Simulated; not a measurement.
# Cd8Ba2S6, r2SCAN: a self-consistent calculation at fixed positions

Program: an electronic-structure code (development build), plane waves with its own PAW datasets. The cell is a known structure type with other elements put in, then strained and with its atoms displaced. It was generated, and needn't be a real material.

## Input

Lengths are in Å, energies in eV and positions fractional. Keys for the starting density, mixing and convergence are left out.

```yaml
crystal:
  lattice:
    - [4.337749, 0.018104, -0.014512]
    - [2.137952, -7.494895, -0.040598]
    - [0.037093, -0.049895, -11.154226]
  atoms:
    - { symbol: Cd, position: [0.087124, 0.777494, 0.462839] }
    - { symbol: Cd, position: [0.89803, 0.216267, 0.954692] }
    - { symbol: Cd, position: [0.844162, 0.227726, 0.519617] }
    - { symbol: Cd, position: [0.124794, 0.777668, 0.032814] }
    - { symbol: Ba, position: [0.254571, 0.501669, 0.738466] }
    - { symbol: Ba, position: [0.748415, 0.508358, 0.240831] }
    - { symbol: S, position: [0.087359, 0.857547, 0.252668] }
    - { symbol: S, position: [0.910074, 0.134523, 0.755234] }
    - { symbol: S, position: [0.677086, 0.698108, 0.552213] }
    - { symbol: S, position: [0.348463, 0.303144, 0.057754] }
    - { symbol: S, position: [0.362407, 0.298697, 0.445642] }
    - { symbol: S, position: [0.664405, 0.687987, 0.950667] }
    - { symbol: Cd, position: [0.527365, 0.021198, 0.63395] }
    - { symbol: Cd, position: [0.506921, 0.97129, 0.115988] }
    - { symbol: Cd, position: [0.483872, 0.014961, 0.372289] }
    - { symbol: Cd, position: [0.508813, 0.981055, 0.860747] }
kpoints:
  mp_grid: { grid: [4, 3, 2], shift: [0.0, 0.5, 0.5] }
magnetization:
  spin_polarized: false
scf:
  occupations: { method: fermi_dirac, width: 0.0859 }
  lower_state_search: "off"
hamiltonian:
  pseudopotentials: { kind: paw }
  xc: r2scan
total_charge: -2
basis:
  ecutwfc: 500
```

## Result

- Free energy: -83488.0448 eV per cell, -5218.0028 eV per atom (its zero depends on the PAW datasets)
- Energy extrapolated to zero smearing: -83487.9563 eV per cell
- Valence electrons: 218
- k-points at the start of the run: 12
- Spin: not polarised

Electrons near each atom are the smooth valence density's integral over a sphere (radii in Å: Cd 1.40, Ba 1.40, S 1.32). The spheres may overlap, only waves up to 11 Å⁻¹ are summed, and the values aren't ionic charges.

| Atom | Electrons |
|---|---|
| Cd 1 | 19.07 |
| Cd 2 | 18.98 |
| Cd 3 | 19.13 |
| Cd 4 | 19.04 |
| Ba 5 | 7.39 |
| Ba 6 | 7.39 |
| S 7 | 5.48 |
| S 8 | 5.55 |
| S 9 | 5.52 |
| S 10 | 5.42 |
| S 11 | 5.71 |
| S 12 | 5.54 |
| Cd 13 | 19.03 |
| Cd 14 | 18.96 |
| Cd 15 | 19.01 |
| Cd 16 | 19.05 |

Long-wave Fourier components of the smooth valence density, as its integral over the cell times exp(-iG·r), in electrons:

| h k l | d, Å | Re | Im |
|---|---|---|---|
| 0 0 1 | 11.154 | -0.06 | 1.49 |
| 0 1 0 | 7.503 | 70.2 | 1.93 |
| 0 1 1 | 6.252 | 18.9 | 9.79 |
| 0 1 -1 | 6.200 | -16.4 | 4.67 |
| 0 0 2 | 5.577 | 51.7 | 4.28 |
| 0 1 2 | 4.495 | 12.9 | 3.38 |
| 0 1 -2 | 4.457 | 3.93 | -3.38 |
| 1 0 0 | 4.176 | -19.2 | 6.68 |
| 1 1 0 | 4.158 | -15.2 | 6.02 |
| 1 0 1 | 3.916 | -9.14 | -8.25 |
| 1 1 1 | 3.907 | -0.26 | -13.3 |
| 1 0 -1 | 3.906 | 10.5 | -3.66 |
| 1 1 -1 | 3.885 | -1.17 | -10.9 |
| 0 2 0 | 3.752 | -1.05 | 0.96 |

This state isn't known to be the ground state.
